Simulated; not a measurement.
# CoI2, PBE: a self-consistent calculation at fixed positions

Program: an electronic-structure code (development build), plane waves with its own PAW datasets. The cell is a known structure type with other elements put in, at an estimated volume. It was generated, and needn't be a real material.

## Input

Lengths are in Å, energies in eV and positions fractional. Keys for the starting density, mixing and convergence are left out.

```yaml
crystal:
  lattice:
    - [3.934877, 0.0, 0.0]
    - [-1.967438, 3.407706, 0.0]
    - [-1.967438, 1.135902, 6.61022]
  atoms:
    - { symbol: Co, position: [0.0, 0.0, 0.0] }
    - { symbol: I, position: [0.25, 0.75, 0.75] }
    - { symbol: I, position: [0.75, 0.25, 0.25] }
kpoints:
  mp_grid: { grid: [5, 5, 3], shift: [0.0, 0.0, 0.0] }
magnetization:
  spin_polarized: false
scf:
  occupations: { method: fermi_dirac }
  lower_state_search: "off"
hamiltonian:
  pseudopotentials: { kind: paw }
  xc: pbe
basis:
  ecutwfc: 420
```

## Result

- Free energy: -20151.5094 eV per cell, -6717.1698 eV per atom (its zero depends on the PAW datasets)
- Energy extrapolated to zero smearing: -20151.4365 eV per cell
- Valence electrons: 51
- k-points at the start of the run: 24
- Spin: not polarised

Electrons near each atom are the smooth valence density's integral over a sphere (radii in Å: Co 1.39, I 1.40). The spheres may overlap, only waves up to 11 Å⁻¹ are summed, and the values aren't ionic charges.

| Atom | Electrons |
|---|---|
| Co 1 | 16.18 |
| I 2 | 15.03 |
| I 3 | 15.03 |

Long-wave Fourier components of the smooth valence density, as the integral over the cell of the density times exp(-iG·r), in electrons:

| h k l | d, Å | Re | Im |
|---|---|---|---|
| 0 0 1 | 6.610 | 15.8 | 0.00 |
| 0 1 0 | 3.358 | 13.2 | 0.00 |
| 1 0 0 | 3.358 | 13.2 | 0.00 |
| 1 -1 -1 | 3.358 | 13.2 | 0.00 |
| 0 0 2 | 3.305 | -8.65 | 0.00 |
| 1 0 -1 | 3.223 | -8.39 | 0.00 |
| 1 -1 0 | 3.223 | -8.39 | 0.00 |
| 0 1 1 | 3.223 | -8.39 | 0.00 |
| 0 1 -1 | 2.808 | 31.1 | 0.00 |
| 1 0 1 | 2.808 | 31.1 | 0.00 |
| 1 -1 -2 | 2.808 | 31.1 | 0.00 |
| 0 1 2 | 2.585 | 11.5 | 0.00 |
| 1 0 -2 | 2.585 | 11.5 | 0.00 |
| 1 -1 1 | 2.585 | 11.5 | 0.00 |

This state isn't known to be the ground state. Spin polarisation was switched off, and a magnetic state may lie much lower.
